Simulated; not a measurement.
# Gd2Li2Ti2, r2SCAN: a self-consistent calculation at fixed positions

Program: an electronic-structure code (development build), plane waves with its own PAW datasets. The cell is a known structure type with other elements put in, at an estimated volume. It was generated, and needn't be a real material.

## Input

Lengths are in Å, energies in eV and positions fractional. Keys for the starting density, mixing and convergence are left out.

```yaml
crystal:
  lattice:
    - [0.0, 3.94666073, 0.0]
    - [3.94666073, 0.0, 0.0]
    - [1.97333037, 1.97333037, -7.50855304]
  atoms:
    - { symbol: Gd, position: [0.3252, 0.3252, 0.3496], spin: 7.0 }
    - { symbol: Gd, position: [0.6748, 0.6748, 0.6504], spin: 7.0 }
    - { symbol: Li, position: [0.1214, 0.1214, 0.7572] }
    - { symbol: Li, position: [0.8786, 0.8786, 0.2428] }
    - { symbol: Ti, position: [0.0, 0.5, 0.0], spin: 1.0 }
    - { symbol: Ti, position: [0.5, 0.0, 0.0], spin: 1.0 }
kpoints:
  mp_grid: { grid: [5, 5, 3], shift: [0.5, 0.5, 0.0] }
magnetization:
  spin_polarized: true
scf:
  occupations: { method: fermi_dirac }
hamiltonian:
  pseudopotentials: { kind: paw }
  xc: r2scan
basis:
  ecutwfc: 500
```

## Result

- Free energy: -24108.9326 eV per cell, -4018.1554 eV per atom (its zero depends on the PAW datasets)
- Energy extrapolated to zero smearing: -24108.8378 eV per cell
- Valence electrons: 66
- k-points at the start of the run: 24
- Spin: collinear
- Total spin moment of the cell: about 20.3 μB

Electrons near each atom are the smooth valence density's integral over a sphere (radii in Å: Gd 1.40, Li 1.40, Ti 1.40). The spheres may overlap, only waves up to 11 Å⁻¹ are summed, and the values aren't ionic charges. The spin moments are the program's own, from other spheres that don't overlap.

| Atom | Electrons | Spin moment, μB |
|---|---|---|
| Gd 1 | 15.78 | 7.50 |
| Gd 2 | 15.78 | 7.50 |
| Li 3 | 3.18 | 0.17 |
| Li 4 | 3.18 | 0.17 |
| Ti 5 | 10.88 | 1.02 |
| Ti 6 | 10.88 | 1.02 |

Long-wave Fourier components of the smooth valence density, as its integral over the cell times exp(-iG·r), in electrons:

| h k l | d, Å | Re | Im |
|---|---|---|---|
| 0 0 1 | 7.509 | 3.22 | 0.00 |
| 0 1 0 | 3.817 | -8.19 | 0.00 |
| 0 1 1 | 3.817 | -8.19 | 0.00 |
| 1 0 0 | 3.817 | -8.19 | 0.00 |
| 1 0 1 | 3.817 | -8.19 | 0.00 |
| 0 0 2 | 3.754 | 4.97 | 0.00 |
| 0 1 2 | 3.099 | 18.6 | 0.00 |
| 1 0 2 | 3.099 | 18.6 | 0.00 |
| 0 1 -1 | 3.099 | 18.6 | 0.00 |
| 1 0 -1 | 3.099 | 18.6 | 0.00 |
| 1 -1 0 | 2.791 | 9.38 | 0.00 |
| 1 1 1 | 2.791 | 9.38 | 0.00 |
| 1 1 2 | 2.616 | -23.3 | 0.00 |
| 1 1 0 | 2.616 | -23.3 | 0.00 |

This state isn't known to be the ground state.
